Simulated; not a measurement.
# IYbBi2O4, PBE: a self-consistent calculation at fixed positions

Program: an electronic-structure code (development build), plane waves with its own PAW datasets. The cell matches entry 1526555 of the Crystallography Open Database, at 1.006 times its volume per atom.

## Input

Lengths are in Å, energies in eV and positions fractional. Keys for the starting density, mixing and convergence are left out.

```yaml
crystal:
  lattice:
    - [3.882368, 0.0, 0.0]
    - [0.0, 3.882368, 0.0]
    - [0.0, 0.0, 9.566155]
  atoms:
    - { symbol: I, position: [0.0, 0.0, 0.5] }
    - { symbol: Yb, position: [0.0, 0.0, 0.0] }
    - { symbol: Bi, position: [0.5, 0.5, 0.7429] }
    - { symbol: Bi, position: [0.5, 0.5, 0.2571] }
    - { symbol: O, position: [0.5, 0.0, 0.862] }
    - { symbol: O, position: [0.0, 0.5, 0.862] }
    - { symbol: O, position: [0.5, 0.0, 0.138] }
    - { symbol: O, position: [0.0, 0.5, 0.138] }
kpoints:
  mp_grid: { grid: [5, 5, 2], shift: [0.0, 0.0, 0.5] }
magnetization:
  spin_polarized: false
scf:
  occupations: { method: fermi_dirac }
  lower_state_search: "off"
hamiltonian:
  pseudopotentials: { kind: paw }
  xc: pbe
basis:
  ecutwfc: 420
```

## Result

- Free energy: -48374.3815 eV per cell, -6046.7977 eV per atom (its zero depends on the PAW datasets)
- Energy extrapolated to zero smearing: -48374.2503 eV per cell
- Valence electrons: 95
- k-points at the start of the run: 6
- Spin: not polarised

Electrons near each atom are the smooth valence density's integral over a sphere (radii in Å: I 1.40, Yb 1.40, Bi 1.40, O 0.95). The spheres may overlap, only waves up to 11 Å⁻¹ are summed, and the values aren't ionic charges.

| Atom | Electrons |
|---|---|
| I 1 | 15.12 |
| Yb 2 | 22.08 |
| Bi 3 | 12.72 |
| Bi 4 | 12.72 |
| O 5 | 5.68 |
| O 6 | 5.68 |
| O 7 | 5.68 |
| O 8 | 5.68 |

Long-wave Fourier components of the smooth valence density, as its integral over the cell times exp(-iG·r), in electrons:

| h k l | d, Å | Re | Im |
|---|---|---|---|
| 0 0 1 | 9.566 | 20.7 | 0.00 |
| 0 0 2 | 4.783 | 7.96 | 0.00 |
| 0 1 0 | 3.882 | 11.3 | 0.00 |
| 1 0 0 | 3.882 | 11.3 | 0.00 |
| 0 1 1 | 3.597 | 7.31 | 0.00 |
| 0 1 -1 | 3.597 | 7.31 | 0.00 |
| 1 0 1 | 3.597 | 7.31 | 0.00 |
| 1 0 -1 | 3.597 | 7.31 | 0.00 |
| 0 0 3 | 3.189 | -7.53 | 0.00 |
| 0 1 2 | 3.014 | 42.3 | 0.00 |
| 0 1 -2 | 3.014 | 42.3 | 0.00 |
| 1 0 2 | 3.014 | 42.3 | 0.00 |
| 1 0 -2 | 3.014 | 42.3 | 0.00 |
| 1 1 0 | 2.745 | 22.0 | 0.00 |

This state isn't known to be the ground state.
